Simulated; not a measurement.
# S4GeHgCu2, a composed functional: a self-consistent calculation at fixed positions

Program: an electronic-structure code (development build), plane waves with its own PAW datasets. The cell matches entry 1532032 of the Crystallography Open Database, at 0.998 times its volume per atom.

## Input

Lengths are in Å, energies in eV and positions fractional. Keys for the starting density, mixing and convergence are left out.

```yaml
crystal:
  lattice:
    - [0.0, 5.483194, 0.0]
    - [5.483194, 0.0, 0.0]
    - [2.741597, 2.741597, -5.267206]
  atoms:
    - { symbol: S, position: [0.4, 0.4, 0.7358] }
    - { symbol: S, position: [0.6, 0.1358, 0.2642] }
    - { symbol: S, position: [0.8642, 0.8642, 0.7358] }
    - { symbol: S, position: [0.1358, 0.6, 0.2642] }
    - { symbol: Ge, position: [0.5, 0.5, 0.0] }
    - { symbol: Hg, position: [0.0, 0.0, 0.0] }
    - { symbol: Cu, position: [0.75, 0.25, 0.5] }
    - { symbol: Cu, position: [0.25, 0.75, 0.5] }
kpoints:
  mp_grid: { grid: [4, 4, 4], shift: [0.0, 0.0, 0.5] }
magnetization:
  spin_polarized: false
scf:
  occupations: { method: fermi_dirac }
  lower_state_search: "off"
hamiltonian:
  pseudopotentials: { kind: paw }
  xc: { exchange: b88, correlation: lyp }
total_charge: -1
basis:
  ecutwfc: 420
```

## Result

- Free energy: -35032.5992 eV per cell, -4379.0749 eV per atom (its zero depends on the PAW datasets)
- Energy extrapolated to zero smearing: -35032.5531 eV per cell
- Valence electrons: 97
- k-points at the start of the run: 11
- Spin: not polarised

Electrons near each atom are the smooth valence density's integral over a sphere (radii in Å: S 1.32, Ge 1.40, Hg 1.40, Cu 1.40). The spheres may overlap, only waves up to 11 Å⁻¹ are summed, and the values aren't ionic charges.

| Atom | Electrons |
|---|---|
| S 1 | 5.56 |
| S 2 | 5.56 |
| S 3 | 5.56 |
| S 4 | 5.56 |
| Ge 5 | 13.41 |
| Hg 6 | 18.83 |
| Cu 7 | 18.89 |
| Cu 8 | 18.89 |

Long-wave Fourier components of the smooth valence density, as its integral over the cell times exp(-iG·r), in electrons:

| h k l | d, Å | Re | Im |
|---|---|---|---|
| 0 0 1 | 5.267 | -7.24 | 0.00 |
| 0 1 0 | 4.864 | 3.32 | 0.00 |
| 0 1 1 | 4.864 | 3.32 | 0.00 |
| 1 0 0 | 4.864 | 3.32 | 0.00 |
| 1 0 1 | 4.864 | 3.32 | 0.00 |
| 1 1 1 | 3.877 | -6.24 | 0.00 |
| 1 -1 0 | 3.877 | -6.24 | 0.00 |
| 1 1 0 | 3.123 | 52.5 | 11.2 |
| 1 1 2 | 3.123 | 52.5 | -11.2 |
| 1 -1 1 | 3.123 | 52.5 | 11.2 |
| 1 -1 -1 | 3.123 | 52.5 | -11.2 |
| 0 1 2 | 2.957 | 3.76 | 0.00 |
| 0 1 -1 | 2.957 | 3.76 | 0.00 |
| 1 0 2 | 2.957 | 3.76 | 0.00 |

This state isn't known to be the ground state.
